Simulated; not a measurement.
# K2Cl6, PBE: a self-consistent calculation at fixed positions

Program: an electronic-structure code (development build), plane waves with its own PAW datasets. The cell is a known structure type with other elements put in, then strained and with its atoms displaced. It was generated, and needn't be a real material.

## Input

Lengths are in Å, energies in eV and positions fractional. Keys for the starting density, mixing and convergence are left out.

```yaml
crystal:
  lattice:
    - [3.736908, 6.392623, -0.116796]
    - [-3.696802, 6.369468, -0.047669]
    - [-0.03923, -0.053887, 4.203427]
  atoms:
    - { symbol: K, position: [0.353019, 0.340649, 0.202138] }
    - { symbol: K, position: [0.674238, 0.659071, 0.705366] }
    - { symbol: Cl, position: [0.393157, 0.910244, 0.268872] }
    - { symbol: Cl, position: [0.105366, 0.302575, 0.731404] }
    - { symbol: Cl, position: [0.708684, 0.369282, 0.337037] }
    - { symbol: Cl, position: [0.612241, 0.07479, 0.761485] }
    - { symbol: Cl, position: [0.87648, 0.720947, 0.267431] }
    - { symbol: Cl, position: [0.302544, 0.664296, 0.788861] }
kpoints:
  mp_grid: { grid: [3, 3, 4], shift: [0.5, 0.0, 0.0] }
magnetization:
  spin_polarized: false
scf:
  occupations: { method: methfessel_paxton, width: 0.049 }
  lower_state_search: "off"
hamiltonian:
  pseudopotentials: { kind: paw }
  xc: pbe
basis:
  ecutwfc: 420
```

## Result

- Free energy: -9554.4820 eV per cell, -1194.3103 eV per atom (its zero depends on the PAW datasets)
- Energy extrapolated to zero smearing: -9554.4817 eV per cell
- Valence electrons: 60
- k-points at the start of the run: 19
- Spin: not polarised

Electrons near each atom are the smooth valence density's integral over a sphere (radii in Å: K 1.40, Cl 1.28). The spheres may overlap, only waves up to 11 Å⁻¹ are summed, and the values aren't ionic charges.

| Atom | Electrons |
|---|---|
| K 1 | 7.97 |
| K 2 | 8.10 |
| Cl 3 | 5.98 |
| Cl 4 | 6.02 |
| Cl 5 | 6.06 |
| Cl 6 | 6.01 |
| Cl 7 | 6.03 |
| Cl 8 | 6.02 |

Long-wave Fourier components of the smooth valence density, as its integral over the cell times exp(-iG·r), in electrons:

| h k l | d, Å | Re | Im |
|---|---|---|---|
| 1 0 0 | 6.439 | -11.8 | 1.54 |
| 0 1 0 | 6.406 | -8.05 | 1.46 |
| 1 1 0 | 6.379 | -9.46 | -1.02 |
| 0 0 1 | 4.202 | -2.57 | 0.68 |
| 1 -1 0 | 3.716 | 2.08 | -0.36 |
| 2 1 0 | 3.701 | 0.64 | -2.45 |
| 1 2 0 | 3.682 | 3.03 | 1.18 |
| 1 0 -1 | 3.567 | 1.12 | -6.19 |
| 1 1 -1 | 3.551 | -4.21 | 5.41 |
| 0 1 1 | 3.518 | -2.29 | -0.80 |
| 0 1 -1 | 3.509 | 4.27 | -0.69 |
| 1 0 1 | 3.473 | -2.35 | -4.58 |
| 1 1 1 | 3.469 | 4.36 | 4.57 |
| 2 0 0 | 3.219 | -8.32 | 1.20 |

This state isn't known to be the ground state.
